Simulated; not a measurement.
# SnCo, PBE: a self-consistent calculation at fixed positions

Program: an electronic-structure code (development build), plane waves with its own PAW datasets. The system is an isolated atom, molecule or cluster in a periodic box.

## Input

Lengths are in Å, energies in eV and positions fractional. Keys for the starting density, mixing and convergence are left out.

```yaml
crystal:
  lattice:
    - [8.590947, 0.0, 0.0]
    - [0.0, 11.308108, 0.0]
    - [0.0, 0.0, 11.432101]
  atoms:
    - { symbol: Sn, position: [0.497074, 0.05986, 0.761165] }
    - { symbol: Co, position: [0.566768, 0.213905, 0.564381] }
kpoints:
  mp_grid: { grid: [1, 1, 1], shift: [0.0, 0.0, 0.0] }
magnetization:
  spin_polarized: false
scf:
  occupations: { method: fermi_dirac }
  lower_state_search: "off"
hamiltonian:
  pseudopotentials: { kind: paw }
  xc: pbe
basis:
  ecutwfc: 420
```

## Result

- Free energy: -11143.3156 eV per cell, -5571.6578 eV per atom (its zero depends on the PAW datasets)
- Energy extrapolated to zero smearing: -11143.1366 eV per cell
- Valence electrons: 31
- k-points at the start of the run: 1
- Spin: not polarised

Electrons near each atom are the smooth valence density's integral over a sphere (radii in Å: Sn 1.40, Co 1.39). The spheres may overlap, only waves up to 11 Å⁻¹ are summed, and the values aren't ionic charges.

| Atom | Electrons |
|---|---|
| Sn 1 | 11.95 |
| Co 2 | 15.87 |

Long-wave Fourier components of the smooth valence density, as its integral over the cell times exp(-iG·r), in electrons:

| h k l | d, Å | Re | Im |
|---|---|---|---|
| 0 0 1 | 11.432 | -14.4 | 19.8 |
| 0 1 0 | 11.308 | 16.1 | -21.1 |
| 1 0 0 | 8.591 | -27.7 | 6.38 |
| 0 1 1 | 8.040 | 8.35 | 27.4 |
| 0 1 -1 | 8.040 | -13.6 | 1.06 |
| 1 0 1 | 6.868 | 10.1 | -23.9 |
| 1 0 -1 | 6.868 | 14.9 | 12.0 |
| 1 1 0 | 6.841 | -8.50 | 19.9 |
| 1 -1 0 | 6.841 | -20.9 | -17.4 |
| 1 1 1 | 5.870 | -13.6 | -23.5 |
| 1 1 -1 | 5.870 | 6.79 | -4.03 |
| 1 -1 1 | 5.870 | 17.3 | -3.49 |
| 1 -1 -1 | 5.870 | -1.60 | 25.6 |
| 0 0 2 | 5.716 | -0.88 | -9.73 |

This state isn't known to be the ground state.
